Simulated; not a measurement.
# Ge2Zr2Cu2Se6, r2SCAN: a self-consistent calculation at fixed positions

Program: an electronic-structure code (development build), plane waves with its own PAW datasets. The cell is a known structure type with other elements put in, then strained and with its atoms displaced. It was generated, and needn't be a real material.

## Input

Lengths are in Å, energies in eV and positions fractional. Keys for the starting density, mixing and convergence are left out.

```yaml
crystal:
  lattice:
    - [3.65498, 0.047843, 0.078759]
    - [1.7304, -7.533, 0.146098]
    - [-0.206131, 0.137634, -9.435067]
  atoms:
    - { symbol: Ge, position: [0.732486, 0.501555, 0.746107] }
    - { symbol: Ge, position: [0.251685, 0.50859, 0.256466] }
    - { symbol: Zr, position: [0.986894, 0.985809, 0.998151] }
    - { symbol: Zr, position: [0.017273, 0.01881, 0.50148] }
    - { symbol: Cu, position: [0.492622, 0.059835, 0.738507] }
    - { symbol: Cu, position: [0.547347, 0.91548, 0.256025] }
    - { symbol: Se, position: [0.361487, 0.220835, 0.966178] }
    - { symbol: Se, position: [0.610207, 0.772878, 0.463519] }
    - { symbol: Se, position: [0.61709, 0.774352, 0.041169] }
    - { symbol: Se, position: [0.397171, 0.212535, 0.569634] }
    - { symbol: Se, position: [0.059905, 0.891722, 0.753564] }
    - { symbol: Se, position: [0.939288, 0.111162, 0.239904] }
kpoints:
  mp_grid: { grid: [5, 3, 2], shift: [0.0, 0.5, 0.0] }
magnetization:
  spin_polarized: false
scf:
  occupations: { method: gaussian, width: 0.0118 }
  lower_state_search: "off"
hamiltonian:
  pseudopotentials: { kind: paw }
  xc: r2scan
basis:
  ecutwfc: 500
```

## Result

- Free energy: -63128.8681 eV per cell, -5260.7390 eV per atom (its zero depends on the PAW datasets)
- Energy extrapolated to zero smearing: -63128.8679 eV per cell
- Valence electrons: 186
- k-points at the start of the run: 16
- Spin: not polarised

Electrons near each atom are the smooth valence density's integral over a sphere (radii in Å: Ge 1.40, Zr 1.40, Cu 1.40, Se 1.40). The spheres may overlap, only waves up to 11 Å⁻¹ are summed, and the values aren't ionic charges.

| Atom | Electrons |
|---|---|
| Ge 1 | 12.20 |
| Ge 2 | 12.19 |
| Zr 3 | 10.54 |
| Zr 4 | 10.45 |
| Cu 5 | 19.63 |
| Cu 6 | 19.09 |
| Se 7 | 15.22 |
| Se 8 | 15.25 |
| Se 9 | 15.40 |
| Se 10 | 15.83 |
| Se 11 | 15.59 |
| Se 12 | 15.44 |

Long-wave Fourier components of the smooth valence density, as its integral over the cell times exp(-iG·r), in electrons:

| h k l | d, Å | Re | Im |
|---|---|---|---|
| 0 0 1 | 9.425 | -0.55 | 2.54 |
| 0 1 0 | 7.553 | 61.1 | 3.16 |
| 0 1 -1 | 5.981 | -13.7 | -2.08 |
| 0 1 1 | 5.811 | 13.0 | 2.81 |
| 0 0 2 | 4.713 | -21.3 | -7.31 |
| 0 1 -2 | 4.052 | 2.97 | 3.51 |
| 0 1 2 | 3.946 | -10.4 | -3.88 |
| 0 2 0 | 3.776 | 13.6 | -1.68 |
| 1 0 0 | 3.571 | -30.9 | 2.93 |
| 0 2 -1 | 3.542 | -7.25 | 0.60 |
| 1 1 0 | 3.528 | -29.5 | -1.11 |
| 0 2 1 | 3.470 | 2.04 | 6.64 |
| 1 0 -1 | 3.380 | 1.52 | 2.19 |
| 1 1 -1 | 3.359 | 4.34 | 2.21 |

This state isn't known to be the ground state.
